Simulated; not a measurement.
# Au2HoSi2, r2SCAN: a self-consistent calculation at fixed positions

Program: an electronic-structure code (development build), plane waves with its own PAW datasets. The cell is a known structure type with other elements put in, then strained and with its atoms displaced. It was generated, and needn't be a real material.

## Input

Lengths are in Å, energies in eV and positions fractional. Keys for the starting density, mixing and convergence are left out.

```yaml
crystal:
  lattice:
    - [0.019592, 4.213752, 0.026755]
    - [4.164841, 0.019592, -0.010836]
    - [2.105253, 2.084485, -4.954134]
  atoms:
    - { symbol: Au, position: [0.7479, 0.251028, 0.477901] }
    - { symbol: Au, position: [0.258283, 0.745598, 0.503239] }
    - { symbol: Ho, position: [0.998359, 0.986739, 0.985822] }
    - { symbol: Si, position: [0.387619, 0.368428, 0.216964] }
    - { symbol: Si, position: [0.592605, 0.593909, 0.799423] }
kpoints:
  mp_grid: { grid: [5, 5, 4], shift: [0.5, 0.0, 0.5] }
magnetization:
  spin_polarized: false
scf:
  occupations: { method: fermi_dirac, width: 0.1213 }
  lower_state_search: standard
hamiltonian:
  pseudopotentials: { kind: paw }
  xc: r2scan
basis:
  ecutwfc: 500
```

## Result

- Free energy: -38935.6960 eV per cell, -7787.1392 eV per atom (its zero depends on the PAW datasets)
- Energy extrapolated to zero smearing: -38935.4484 eV per cell
- Valence electrons: 67
- k-points at the start of the run: 50
- Spin: not polarised

Electrons near each atom are the smooth valence density's integral over a sphere (radii in Å: Au 1.40, Ho 1.40, Si 1.40). The spheres may overlap, only waves up to 11 Å⁻¹ are summed, and the values aren't ionic charges.

| Atom | Electrons |
|---|---|
| Au 1 | 18.13 |
| Au 2 | 18.14 |
| Ho 3 | 18.92 |
| Si 4 | 3.97 |
| Si 5 | 3.81 |

Long-wave Fourier components of the smooth valence density, as its integral over the cell times exp(-iG·r), in electrons:

| h k l | d, Å | Re | Im |
|---|---|---|---|
| 0 0 1 | 4.962 | -12.6 | -0.38 |
| 1 0 0 | 3.896 | 11.8 | 0.00 |
| 1 0 1 | 3.860 | 15.8 | 1.65 |
| 0 1 1 | 3.848 | 10.6 | 2.36 |
| 0 1 0 | 3.833 | 12.3 | 0.97 |
| 1 1 1 | 2.976 | -7.84 | 1.57 |
| 1 -1 0 | 2.948 | -7.70 | -0.41 |
| 1 0 -1 | 2.618 | 11.6 | -0.85 |
| 0 1 2 | 2.597 | 14.9 | 3.52 |
| 1 0 2 | 2.586 | 8.43 | 1.87 |
| 0 1 -1 | 2.583 | 14.5 | -0.10 |
| 1 1 0 | 2.558 | 32.2 | 1.00 |
| 1 -1 -1 | 2.549 | 32.0 | -3.70 |
| 1 1 2 | 2.546 | 31.3 | 5.37 |

This state isn't known to be the ground state.
